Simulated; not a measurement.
# Sr4Tl4, r2SCAN: a self-consistent calculation at fixed positions

Program: an electronic-structure code (development build), plane waves with its own PAW datasets. The cell is strained, with displaced atoms. It was generated, and needn't be a real material.

## Input

Lengths are in Å, energies in eV and positions fractional. Keys for the starting density, mixing and convergence are left out.

```yaml
crystal:
  lattice:
    - [4.065753, 3.913017, -4.03213]
    - [-4.186182, 4.028369, 4.027053]
    - [4.011309, -0.062753, 3.914932]
  atoms:
    - { symbol: Sr, position: [0.994189, 0.974239, 0.024673] }
    - { symbol: Sr, position: [0.512355, 0.487447, 0.995236] }
    - { symbol: Sr, position: [0.759418, 0.263687, 0.488552] }
    - { symbol: Sr, position: [0.234322, 0.763677, 0.524044] }
    - { symbol: Tl, position: [0.24245, 0.24157, 0.481241] }
    - { symbol: Tl, position: [0.732282, 0.711802, 0.463152] }
    - { symbol: Tl, position: [0.489025, 0.98448, 0.992001] }
    - { symbol: Tl, position: [0.971979, 0.495051, 0.017594] }
kpoints:
  mp_grid: { grid: [3, 3, 3], shift: [0.0, 0.5, 0.5] }
magnetization:
  spin_polarized: false
scf:
  occupations: { method: fermi_dirac }
  lower_state_search: "off"
hamiltonian:
  pseudopotentials: { kind: paw }
  xc: r2scan
basis:
  ecutwfc: 500
```

## Result

- Free energy: -60058.3753 eV per cell, -7507.2969 eV per atom (its zero depends on the PAW datasets)
- Energy extrapolated to zero smearing: -60058.3026 eV per cell
- Valence electrons: 92
- k-points at the start of the run: 14
- Spin: not polarised

Electrons near each atom are the smooth valence density's integral over a sphere (radii in Å: Sr 1.40, Tl 1.40). The spheres may overlap, only waves up to 11 Å⁻¹ are summed, and the values aren't ionic charges.

| Atom | Electrons |
|---|---|
| Sr 1 | 8.05 |
| Sr 2 | 8.05 |
| Sr 3 | 8.05 |
| Sr 4 | 8.04 |
| Tl 5 | 11.35 |
| Tl 6 | 11.38 |
| Tl 7 | 11.35 |
| Tl 8 | 11.38 |

Long-wave Fourier components of the smooth valence density, as its integral over the cell times exp(-iG·r), in electrons:

| h k l | d, Å | Re | Im |
|---|---|---|---|
| 0 1 0 | 6.600 | -2.22 | 1.10 |
| 1 0 0 | 6.479 | 0.42 | 2.08 |
| 1 -1 0 | 5.765 | 0.01 | -6.48 |
| 0 0 1 | 5.603 | 0.30 | -4.72 |
| 0 1 -1 | 4.340 | 1.92 | 0.74 |
| 1 0 -1 | 4.248 | -3.33 | 4.25 |
| 1 0 1 | 4.228 | 2.02 | -0.54 |
| 0 1 1 | 4.206 | 1.19 | 2.51 |
| 1 -1 1 | 4.066 | -11.8 | -4.14 |
| 1 -1 -1 | 3.971 | -11.0 | 3.48 |
| 1 1 0 | 3.969 | -10.8 | -6.90 |
| 1 -2 0 | 3.486 | -3.31 | 2.03 |
| 2 -1 0 | 3.433 | -0.67 | -1.61 |
| 0 2 0 | 3.300 | 0.57 | 1.79 |

This state isn't known to be the ground state.
